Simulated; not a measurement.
# Zn2GaCuS4, a composed functional: a self-consistent calculation at fixed positions

Program: an electronic-structure code (development build), plane waves with its own PAW datasets. The cell is disordered. It was generated, and needn't be a real material.

## Input

Lengths are in Å, energies in eV and positions fractional. Keys for the starting density, mixing and convergence are left out.

```yaml
crystal:
  lattice:
    - [6.325694, 0.341579, 0.239594]
    - [0.003894, 5.493356, -0.452676]
    - [0.594346, -0.165546, 4.999761]
  atoms:
    - { symbol: Zn, position: [0.692064, 0.489194, 0.810355] }
    - { symbol: Zn, position: [0.894553, 0.615799, 0.282221] }
    - { symbol: Ga, position: [0.313446, 0.814451, 0.267004] }
    - { symbol: Cu, position: [0.234507, 0.557256, 0.752475] }
    - { symbol: S, position: [0.37012, 0.308857, 0.168182] }
    - { symbol: S, position: [0.658358, 0.063717, 0.37394] }
    - { symbol: S, position: [0.023951, 0.195433, 0.484296] }
    - { symbol: S, position: [0.901645, 0.939894, 0.890256] }
kpoints:
  mp_grid: { grid: [3, 4, 4], shift: [0.0, 0.5, 0.0] }
magnetization:
  spin_polarized: false
scf:
  occupations: { method: fermi_dirac }
  lower_state_search: "off"
hamiltonian:
  pseudopotentials: { kind: paw }
  xc: { exchange: r2scan, correlation: pbe }
basis:
  ecutwfc: 500
```

## Result

- Free energy: -20688.6695 eV per cell, -2586.0837 eV per atom (its zero depends on the PAW datasets)
- Energy extrapolated to zero smearing: -20688.5983 eV per cell
- Valence electrons: 80
- k-points at the start of the run: 24
- Spin: not polarised

Electrons near each atom are the smooth valence density's integral over a sphere (radii in Å: Zn 1.40, Ga 1.40, Cu 1.40, S 1.32). The spheres may overlap, only waves up to 11 Å⁻¹ are summed, and the values aren't ionic charges.

| Atom | Electrons |
|---|---|
| Zn 1 | 10.78 |
| Zn 2 | 10.83 |
| Ga 3 | 11.59 |
| Cu 4 | 17.97 |
| S 5 | 5.07 |
| S 6 | 5.06 |
| S 7 | 5.11 |
| S 8 | 5.01 |

Long-wave Fourier components of the smooth valence density, as its integral over the cell times exp(-iG·r), in electrons:

| h k l | d, Å | Re | Im |
|---|---|---|---|
| 1 0 0 | 6.249 | 4.69 | -8.95 |
| 0 1 0 | 5.463 | -21.5 | 13.9 |
| 0 0 1 | 4.940 | -0.99 | 0.98 |
| 1 1 0 | 4.263 | 6.38 | 7.03 |
| 1 0 1 | 4.219 | -1.06 | 1.91 |
| 1 -1 0 | 3.977 | -10.5 | 0.76 |
| 0 1 -1 | 3.913 | -9.52 | 21.3 |
| 1 0 -1 | 3.604 | -5.91 | 1.68 |
| 0 1 1 | 3.457 | 1.35 | -18.2 |
| 1 -1 1 | 3.437 | -7.99 | 2.69 |
| 1 1 1 | 3.249 | -7.92 | 13.5 |
| 1 1 -1 | 3.207 | 13.7 | -9.64 |
| 2 0 0 | 3.124 | -23.0 | 8.25 |
| 2 0 1 | 2.856 | 17.6 | -13.7 |

This state isn't known to be the ground state.
